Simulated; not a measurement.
# MoO6NiSr2, PBE +U: a self-consistent calculation at fixed positions

Program: an electronic-structure code (development build), plane waves with its own PAW datasets. The cell is a known structure type with other elements put in, at an estimated volume. It was generated, and needn't be a real material.

## Input

Lengths are in Å, energies in eV and positions fractional. Keys for the starting density, mixing and convergence are left out.

```yaml
crystal:
  lattice:
    - [0.0, 3.98470432, 3.98470432]
    - [3.98470432, 0.0, 3.98470432]
    - [3.98470432, 3.98470432, 0.0]
  atoms:
    - { symbol: Mo, position: [0.0, 0.0, 0.0], spin: 2.0 }
    - { symbol: O, position: [0.75, 0.25, 0.25], spin: 0.0 }
    - { symbol: O, position: [0.25, 0.75, 0.25], spin: 0.0 }
    - { symbol: O, position: [0.25, 0.75, 0.75], spin: 0.0 }
    - { symbol: O, position: [0.75, 0.25, 0.75], spin: 0.0 }
    - { symbol: O, position: [0.25, 0.25, 0.75], spin: 0.0 }
    - { symbol: O, position: [0.75, 0.75, 0.25], spin: 0.0 }
    - { symbol: Ni, position: [0.5, 0.5, 0.5], spin: -2.0 }
    - { symbol: Sr, position: [0.25, 0.25, 0.25], spin: 0.0 }
    - { symbol: Sr, position: [0.75, 0.75, 0.75], spin: 0.0 }
kpoints:
  mp_grid: { grid: [4, 4, 4], shift: [0.0, 0.0, 0.0] }
magnetization:
  spin_polarized: true
scf:
  occupations: { method: methfessel_paxton, width: 0.0528 }
hamiltonian:
  pseudopotentials: { kind: paw }
  xc: pbe
  hubbard:
    projectors: all-electron-ortho-atomic
    sites:
      - { species: Mo, l: d, u_eff: 3.74 }
      - { species: Ni, l: d, u_eff: 3.92 }
      - { species: O, l: p, u_eff: 0.0 }
    v: [{ species: [Mo, O], l: [d, p], v: 1.09, r_cut: 2.391 }]
basis:
  ecutwfc: 420
```

## Result

- Free energy: -21292.3975 eV per cell, -2129.2397 eV per atom (its zero depends on the PAW datasets)
- Energy extrapolated to zero smearing: -21292.3975 eV per cell
- Valence electrons: 88
- k-points at the start of the run: 8
- Spin: collinear
- Total spin moment of the cell: about -2.0 μB

Electrons near each atom are the smooth valence density's integral over a sphere (radii in Å: Mo 1.40, O 0.95, Ni 1.38, Sr 1.40). The spheres may overlap, only waves up to 11 Å⁻¹ are summed, and the values aren't ionic charges. The spin moments are the program's own, from other spheres that don't overlap.

| Atom | Electrons | Spin moment, μB |
|---|---|---|
| Mo 1 | 13.16 | -0.05 |
| O 2 | 5.69 | -0.04 |
| O 3 | 5.69 | -0.04 |
| O 4 | 5.69 | -0.04 |
| O 5 | 5.69 | -0.04 |
| O 6 | 5.69 | -0.04 |
| O 7 | 5.69 | -0.04 |
| Ni 8 | 17.99 | -1.65 |
| Sr 9 | 8.01 | 0.00 |
| Sr 10 | 8.01 | 0.00 |

Long-wave Fourier components of the smooth valence density, as its integral over the cell times exp(-iG·r), in electrons:

| h k l | d, Å | Re | Im |
|---|---|---|---|
| 0 0 1 | 4.601 | -5.29 | 0.00 |
| 0 1 0 | 4.601 | -5.29 | 0.00 |
| 1 0 0 | 4.601 | -5.29 | 0.00 |
| 1 1 1 | 4.601 | -5.29 | 0.00 |
| 0 1 1 | 3.985 | 22.5 | 0.00 |
| 1 0 1 | 3.985 | 22.5 | 0.00 |
| 1 1 0 | 3.985 | 22.5 | 0.00 |
| 0 1 -1 | 2.818 | 19.9 | 0.00 |
| 1 0 -1 | 2.818 | 19.9 | 0.00 |
| 1 1 2 | 2.818 | 19.9 | 0.00 |
| 1 2 1 | 2.818 | 19.9 | 0.00 |
| 1 -1 0 | 2.818 | 19.9 | 0.00 |
| 2 1 1 | 2.818 | 19.9 | 0.00 |
| 0 1 2 | 2.403 | -6.22 | 0.00 |

This state isn't known to be the ground state.
